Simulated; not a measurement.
# La4Rh11B4, BLYP: a self-consistent calculation at fixed positions

Program: an electronic-structure code (development build), plane waves with its own PAW datasets. The cell is a crystal's, with a point defect. It was generated, and needn't be a real material.

## Input

Lengths are in Å, energies in eV and positions fractional. Keys for the starting density, mixing and convergence are left out.

```yaml
crystal:
  lattice:
    - [8.452796, 4.191073, 0.018335]
    - [0.008337, 8.365472, 0.034301]
    - [0.000593, 0.01715, 4.234226]
  atoms:
    - { symbol: La, position: [0.002132, 0.001789, 0.002431] }
    - { symbol: La, position: [0.001693, 0.501836, 0.001654] }
    - { symbol: La, position: [0.502312, 0.248305, 0.003032] }
    - { symbol: La, position: [0.499863, 0.749568, 0.002956] }
    - { symbol: Rh, position: [0.995073, 0.250889, 0.496327] }
    - { symbol: Rh, position: [0.004971, 0.747728, 0.50204] }
    - { symbol: Rh, position: [0.498823, 0.99341, 0.492818] }
    - { symbol: Rh, position: [0.499032, 0.495229, 0.506418] }
    - { symbol: Rh, position: [0.249574, 0.378523, 0.498246] }
    - { symbol: Rh, position: [0.248153, 0.870843, 0.498565] }
    - { symbol: Rh, position: [0.74857, 0.118923, 0.494898] }
    - { symbol: Rh, position: [0.747941, 0.621584, 0.507152] }
    - { symbol: Rh, position: [0.253495, 0.119785, 0.998299] }
    - { symbol: Rh, position: [0.754111, 0.375138, 0.008484] }
    - { symbol: Rh, position: [0.748318, 0.872747, 0.994355] }
    - { symbol: B, position: [0.251676, 0.125257, 0.500355] }
    - { symbol: B, position: [0.243463, 0.629774, 0.495319] }
    - { symbol: B, position: [0.745658, 0.388023, 0.491574] }
    - { symbol: B, position: [0.743676, 0.873379, 0.491575] }
kpoints:
  mp_grid: { grid: [2, 3, 4], shift: [0.0, 0.5, 0.5] }
magnetization:
  spin_polarized: false
scf:
  occupations: { method: fermi_dirac, width: 0.02 }
  lower_state_search: "off"
hamiltonian:
  pseudopotentials: { kind: paw }
  xc: blyp
basis:
  ecutwfc: 420
```

## Result

- Free energy: -96301.1724 eV per cell, -5068.4828 eV per atom (its zero depends on the PAW datasets)
- Energy extrapolated to zero smearing: -96301.1663 eV per cell
- Valence electrons: 243
- k-points at the start of the run: 12
- Spin: not polarised

Electrons near each atom are the smooth valence density's integral over a sphere (radii in Å: La 1.40, Rh 1.40, B 1.15). The spheres may overlap, only waves up to 11 Å⁻¹ are summed, and the values aren't ionic charges.

| Atom | Electrons |
|---|---|
| La 1 | 8.43 |
| La 2 | 8.42 |
| La 3 | 8.42 |
| La 4 | 8.43 |
| Rh 5 | 16.50 |
| Rh 6 | 16.53 |
| Rh 7 | 16.57 |
| Rh 8 | 16.50 |
| Rh 9 | 16.52 |
| Rh 10 | 16.54 |
| Rh 11 | 16.48 |
| Rh 12 | 16.64 |
| Rh 13 | 16.53 |
| Rh 14 | 16.54 |
| Rh 15 | 16.53 |
| B 16 | 3.31 |
| B 17 | 3.09 |
| B 18 | 3.46 |
| B 19 | 3.37 |

Long-wave Fourier components of the smooth valence density, as its integral over the cell times exp(-iG·r), in electrons:

| h k l | d, Å | Re | Im |
|---|---|---|---|
| 1 0 0 | 8.449 | -0.34 | 15.6 |
| 1 1 0 | 7.503 | -10.6 | -11.4 |
| 0 1 0 | 7.491 | 10.6 | -9.43 |
| 2 1 0 | 4.676 | -6.69 | 8.45 |
| 1 -1 0 | 4.668 | 7.59 | -9.66 |
| 0 0 1 | 4.234 | -49.3 | -1.08 |
| 2 0 0 | 4.224 | -22.5 | -0.52 |
| 1 2 0 | 4.183 | -22.5 | -0.98 |
| 1 0 1 | 3.786 | 0.19 | 12.8 |
| 1 0 -1 | 3.785 | -0.04 | 12.8 |
| 2 2 0 | 3.751 | -2.02 | -11.1 |
| 0 2 0 | 3.745 | 1.99 | 13.7 |
| 1 1 1 | 3.699 | -10.4 | -10.3 |
| 0 1 1 | 3.697 | 7.94 | -10.1 |

This state isn't known to be the ground state.
